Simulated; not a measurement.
# CuMnI2, PBEsol: a self-consistent calculation at fixed positions

Program: an electronic-structure code (development build), plane waves with its own PAW datasets. The cell is a known structure type with other elements put in, at an estimated volume. It was generated, and needn't be a real material.

## Input

Lengths are in Å, energies in eV and positions fractional. Keys for the starting density, mixing and convergence are left out.

```yaml
crystal:
  lattice:
    - [0.0, 4.000548, 0.0]
    - [3.835477, -2.000274, 0.0]
    - [2.062294, 0.0, -7.917244]
  atoms:
    - { symbol: Cu, position: [0.5, 0.0, 0.5] }
    - { symbol: Mn, position: [0.0, 0.0, 0.0] }
    - { symbol: I, position: [0.416, 0.832, 0.857] }
    - { symbol: I, position: [0.584, 0.168, 0.143] }
kpoints:
  mp_grid: { grid: [5, 5, 3], shift: [0.0, 0.0, 0.0] }
magnetization:
  spin_polarized: false
scf:
  occupations: { method: fermi_dirac }
  lower_state_search: "off"
hamiltonian:
  pseudopotentials: { kind: paw }
  xc: pbesol
basis:
  ecutwfc: 420
```

## Result

- Free energy: -25318.2295 eV per cell, -6329.5574 eV per atom (its zero depends on the PAW datasets)
- Energy extrapolated to zero smearing: -25318.1663 eV per cell
- Valence electrons: 68
- k-points at the start of the run: 24
- Spin: not polarised

Electrons near each atom are the smooth valence density's integral over a sphere (radii in Å: Cu 1.40, Mn 1.40, I 1.40). The spheres may overlap, only waves up to 11 Å⁻¹ are summed, and the values aren't ionic charges.

| Atom | Electrons |
|---|---|
| Cu 1 | 18.02 |
| Mn 2 | 14.78 |
| I 3 | 15.18 |
| I 4 | 15.18 |

Long-wave Fourier components of the smooth valence density, as its integral over the cell times exp(-iG·r), in electrons:

| h k l | d, Å | Re | Im |
|---|---|---|---|
| 0 0 1 | 7.917 | 15.3 | 0.00 |
| 0 0 2 | 3.959 | 22.6 | 0.00 |
| 0 1 1 | 3.743 | -12.9 | 0.00 |
| 0 1 0 | 3.712 | 39.1 | 0.00 |
| 1 0 0 | 3.522 | -23.7 | 0.00 |
| 1 -1 0 | 3.522 | -23.7 | 0.00 |
| 1 0 1 | 3.371 | 23.3 | 0.00 |
| 1 -1 -1 | 3.371 | 23.3 | 0.00 |
| 0 1 2 | 3.130 | 5.56 | 0.00 |
| 1 0 -1 | 3.084 | 6.16 | 0.00 |
| 1 -1 1 | 3.084 | 6.16 | 0.00 |
| 0 1 -1 | 3.076 | 16.2 | 0.00 |
| 1 0 2 | 2.803 | 8.82 | 0.00 |
| 1 -1 -2 | 2.803 | 8.82 | 0.00 |

This state isn't known to be the ground state.
